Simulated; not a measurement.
# S8Na4As4, r2SCAN: a self-consistent calculation at fixed positions

Program: an electronic-structure code (development build), plane waves with its own PAW datasets. The cell is a known structure type with other elements put in, at an estimated volume, with no exact symmetry. It was generated, and needn't be a real material.

## Input

Lengths are in Å, energies in eV and positions fractional. Keys for the starting density, mixing and convergence are left out.

```yaml
crystal:
  lattice:
    - [4.37786703, -0.16983022, 4.36243786]
    - [-0.02911868, 11.26346318, -0.43408748]
    - [-3.72689534, -0.1495262, 4.15616114]
  atoms:
    - { symbol: S, position: [0.591153, 0.131692, 0.240833] }
    - { symbol: S, position: [0.404491, 0.621016, 0.269014] }
    - { symbol: S, position: [0.408955, 0.876018, 0.772364] }
    - { symbol: S, position: [0.601456, 0.382762, 0.728611] }
    - { symbol: Na, position: [0.514061, 0.120917, 0.732121] }
    - { symbol: Na, position: [0.493086, 0.622509, 0.776545] }
    - { symbol: Na, position: [0.48841, 0.870857, 0.277678] }
    - { symbol: Na, position: [0.504756, 0.37781, 0.225651] }
    - { symbol: S, position: [0.027475, 0.157394, 0.618383] }
    - { symbol: S, position: [0.985862, 0.662104, 0.867537] }
    - { symbol: S, position: [0.976078, 0.84089, 0.349483] }
    - { symbol: S, position: [0.019064, 0.340814, 0.14082] }
    - { symbol: As, position: [0.960114, 0.144991, 0.219946] }
    - { symbol: As, position: [0.046432, 0.637655, 0.281867] }
    - { symbol: As, position: [0.03943, 0.859106, 0.784427] }
    - { symbol: As, position: [0.972071, 0.362797, 0.727235] }
kpoints:
  mp_grid: { grid: [3, 2, 3], shift: [0.5, 0.0, 0.5] }
magnetization:
  spin_polarized: false
scf:
  occupations: { method: fermi_dirac }
  lower_state_search: "off"
hamiltonian:
  pseudopotentials: { kind: paw }
  xc: r2scan
basis:
  ecutwfc: 500
```

## Result

- Free energy: -32670.1101 eV per cell, -2041.8819 eV per atom (its zero depends on the PAW datasets)
- Energy extrapolated to zero smearing: -32670.1098 eV per cell
- Valence electrons: 144
- k-points at the start of the run: 10
- Spin: not polarised

Electrons near each atom are the smooth valence density's integral over a sphere (radii in Å: S 1.32, Na 1.40, As 1.40). The spheres may overlap, only waves up to 11 Å⁻¹ are summed, and the values aren't ionic charges.

| Atom | Electrons |
|---|---|
| S 1 | 5.33 |
| S 2 | 5.36 |
| S 3 | 5.33 |
| S 4 | 5.29 |
| Na 5 | 8.24 |
| Na 6 | 8.24 |
| Na 7 | 8.24 |
| Na 8 | 8.24 |
| S 9 | 5.31 |
| S 10 | 5.33 |
| S 11 | 5.25 |
| S 12 | 5.35 |
| As 13 | 14.09 |
| As 14 | 13.97 |
| As 15 | 13.94 |
| As 16 | 13.89 |

Long-wave Fourier components of the smooth valence density, as the integral over the cell of the density times exp(-iG·r), in electrons:

| h k l | d, Å | Re | Im |
|---|---|---|---|
| 0 1 0 | 11.239 | -1.25 | 0.12 |
| 1 0 0 | 6.165 | 21.9 | -1.53 |
| 0 2 0 | 5.620 | -16.9 | 0.19 |
| 0 0 1 | 5.569 | 0.74 | -0.76 |
| 1 -1 0 | 5.532 | -16.6 | 1.46 |
| 1 1 0 | 5.287 | 15.8 | 0.24 |
| 0 1 -1 | 5.094 | -1.41 | 0.07 |
| 0 1 1 | 4.892 | -2.90 | 0.72 |
| 1 -2 0 | 4.269 | -16.2 | -0.45 |
| 1 0 1 | 4.240 | 0.32 | -0.05 |
| 1 -1 1 | 4.071 | 15.0 | -0.51 |
| 0 2 -1 | 4.060 | 20.2 | -1.03 |
| 1 2 0 | 4.046 | -15.2 | 0.63 |
| 1 0 -1 | 4.033 | 0.88 | 0.36 |

This state isn't known to be the ground state.
